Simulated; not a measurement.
# Ir5Ce, PBE +U with spin-orbit coupling: a self-consistent calculation at fixed positions

Program: an electronic-structure code (development build), plane waves with its own PAW datasets. The cell matches entry 1524079 of the Crystallography Open Database, at 1.021 times its volume per atom.

## Input

Lengths are in Å, energies in eV and positions fractional. Keys for the starting density, mixing and convergence are left out.

```yaml
crystal:
  lattice:
    - [5.318948, 0.0, 0.0]
    - [-2.659474, 4.606348, 0.0]
    - [0.0, 0.0, 4.358275]
  atoms:
    - { symbol: Ir, position: [0.3333, 0.6667, 0.0], spin: 1, spin_axis: [0.0, 0.0, 1.0] }
    - { symbol: Ir, position: [0.6666, 0.3333, 0.0], spin: 1, spin_axis: [0.0, 0.0, 1.0] }
    - { symbol: Ce, position: [0.0, 0.0, 0.0], spin: 1, spin_axis: [0.0, 0.0, 1.0] }
    - { symbol: Ir, position: [0.5, 0.0, 0.5], spin: 1, spin_axis: [0.0, 0.0, 1.0] }
    - { symbol: Ir, position: [0.5, 0.5, 0.5], spin: 1, spin_axis: [0.0, 0.0, 1.0] }
    - { symbol: Ir, position: [0.0, 0.5, 0.5], spin: 1, spin_axis: [0.0, 0.0, 1.0] }
kpoints:
  mp_grid: { grid: [4, 4, 4], shift: [0.0, 0.0, 0.0] }
magnetization:
  noncollinear: true
  spin_orbit: true
scf:
  occupations: { method: fermi_dirac }
hamiltonian:
  pseudopotentials: { kind: paw_fr }
  xc: pbe
  hubbard:
    projectors: all-electron-ortho-atomic
    sites:
      - { species: Ce, l: f, u: 6.21, j: 0.81 }
      - { species: Ir, l: d, u: 1.54, j: 0.53 }
basis:
  ecutwfc: 420
```

## Result

- Free energy: -66414.4295 eV per cell, -11069.0716 eV per atom (its zero depends on the PAW datasets)
- Energy extrapolated to zero smearing: -66414.3144 eV per cell
- Valence electrons: 97
- k-points at the start of the run: 30
- Spin: spinor wavefunctions
- Total spin moment of the cell: about (0.0, 0.0, 0.0) μB

Electrons near each atom are the smooth valence density's integral over a sphere (radii in Å: Ir 1.40, Ce 1.40). The spheres may overlap, only waves up to 11 Å⁻¹ are summed, and the values aren't ionic charges. The spin moments are the program's own, under a smooth weight round each atom that overlaps its neighbours', so an atom can show some of a neighbour's spin and they needn't add up to the total.

| Atom | Electrons | Spin moment (x, y, z), μB |
|---|---|---|
| Ir 1 | 16.11 | 0.00, 0.00, 0.03 |
| Ir 2 | 16.11 | 0.00, 0.00, 0.03 |
| Ce 3 | 9.32 | 0.00, 0.00, -0.06 |
| Ir 4 | 16.15 | 0.00, 0.00, 0.00 |
| Ir 5 | 16.15 | 0.00, 0.00, 0.01 |
| Ir 6 | 16.15 | 0.00, 0.00, 0.01 |

Eigenvalues of the Hubbard occupation matrices (spin and orbital together):

- Ir 1 5d: 0.70 0.70 0.72 0.72 0.77 0.79 0.85 0.85 0.90 0.91
- Ir 2 5d: 0.70 0.70 0.72 0.72 0.77 0.79 0.85 0.85 0.90 0.91
- Ce 3 4f: 0.01 0.01 0.01 0.01 0.01 0.01 0.01 0.01 0.01 0.01 0.01 0.01 0.02 0.99
- Ir 4 5d: 0.70 0.70 0.72 0.72 0.76 0.76 0.85 0.85 0.90 0.90
- Ir 5 5d: 0.70 0.70 0.72 0.72 0.76 0.76 0.85 0.85 0.90 0.90
- Ir 6 5d: 0.70 0.70 0.72 0.72 0.76 0.76 0.85 0.85 0.90 0.90

Long-wave Fourier components of the smooth valence density, as its integral over the cell times exp(-iG·r), in electrons:

| h k l | d, Å | Re | Im |
|---|---|---|---|
| 0 1 0 | 4.606 | -19.0 | 0.00 |
| 1 0 0 | 4.606 | -19.0 | 0.00 |
| 1 -1 0 | 4.606 | -19.0 | 0.00 |
| 0 0 1 | 4.358 | -5.59 | 0.00 |
| 0 1 1 | 3.166 | 4.95 | 0.00 |
| 0 1 -1 | 3.166 | 4.95 | 0.00 |
| 1 0 1 | 3.166 | 4.94 | 0.00 |
| 1 0 -1 | 3.166 | 4.94 | 0.00 |
| 1 -1 1 | 3.166 | 4.94 | 0.00 |
| 1 -1 -1 | 3.166 | 4.94 | 0.00 |
| 1 1 0 | 2.659 | 12.1 | 0.01 |
| 1 -2 0 | 2.659 | 12.1 | 0.01 |
| 2 -1 0 | 2.659 | 12.1 | 0.01 |
| 0 2 0 | 2.303 | 16.7 | 0.00 |

This state isn't known to be the ground state. An open f shell has many self-consistent states, and a run often ends in a higher one.
